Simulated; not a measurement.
# Si2Al2Sr3, PBE: a self-consistent calculation at fixed positions

Program: an electronic-structure code (development build), plane waves with its own PAW datasets. The cell matches entry 7221268 of the Crystallography Open Database, at 0.972 times its volume per atom.

## Input

Lengths are in Å, energies in eV and positions fractional. Keys for the starting density, mixing and convergence are left out.

```yaml
crystal:
  lattice:
    - [0.0, 0.0, 4.779141]
    - [4.031317, 0.0, 0.0]
    - [2.015658, 9.40525, -2.38957]
  atoms:
    - { symbol: Si, position: [0.361, 0.639, 0.722] }
    - { symbol: Si, position: [0.639, 0.361, 0.278] }
    - { symbol: Al, position: [0.434, 0.066, 0.868] }
    - { symbol: Al, position: [0.566, 0.934, 0.132] }
    - { symbol: Sr, position: [0.0, 0.5, 0.0] }
    - { symbol: Sr, position: [0.185, 0.815, 0.37] }
    - { symbol: Sr, position: [0.815, 0.185, 0.63] }
kpoints:
  mp_grid: { grid: [4, 5, 2], shift: [0.0, 0.0, 0.0] }
magnetization:
  spin_polarized: false
scf:
  occupations: { method: fermi_dirac }
  lower_state_search: "off"
hamiltonian:
  pseudopotentials: { kind: paw }
  xc: pbe
basis:
  ecutwfc: 420
```

## Result

- Free energy: -12981.9056 eV per cell, -1854.5579 eV per atom (its zero depends on the PAW datasets)
- Energy extrapolated to zero smearing: -12981.8618 eV per cell
- Valence electrons: 44
- k-points at the start of the run: 22
- Spin: not polarised

Electrons near each atom are the smooth valence density's integral over a sphere (radii in Å: Si 1.40, Al 1.40, Sr 1.40). The spheres may overlap, only waves up to 11 Å⁻¹ are summed, and the values aren't ionic charges.

| Atom | Electrons |
|---|---|
| Si 1 | 3.34 |
| Si 2 | 3.34 |
| Al 3 | 2.28 |
| Al 4 | 2.28 |
| Sr 5 | 8.08 |
| Sr 6 | 8.08 |
| Sr 7 | 8.08 |

Long-wave Fourier components of the smooth valence density, as its integral over the cell times exp(-iG·r), in electrons:

| h k l | d, Å | Re | Im |
|---|---|---|---|
| 0 0 1 | 9.405 | -1.04 | 0.00 |
| 0 0 2 | 4.703 | 0.96 | 0.00 |
| 1 0 0 | 4.632 | 6.25 | 0.00 |
| 1 0 -1 | 4.632 | 6.25 | 0.00 |
| 0 1 0 | 3.942 | -1.63 | 0.00 |
| 0 1 1 | 3.942 | -1.63 | 0.00 |
| 1 0 -2 | 3.801 | -2.55 | 0.00 |
| 1 0 1 | 3.801 | -2.55 | 0.00 |
| 0 1 2 | 3.391 | -11.9 | 0.00 |
| 0 1 -1 | 3.391 | -11.9 | 0.00 |
| 0 0 3 | 3.135 | 12.9 | 0.00 |
| 1 1 0 | 3.081 | 6.05 | 0.00 |
| 1 -1 -1 | 3.081 | 6.05 | 0.00 |
| 1 0 2 | 2.956 | 13.8 | 0.00 |

This state isn't known to be the ground state.
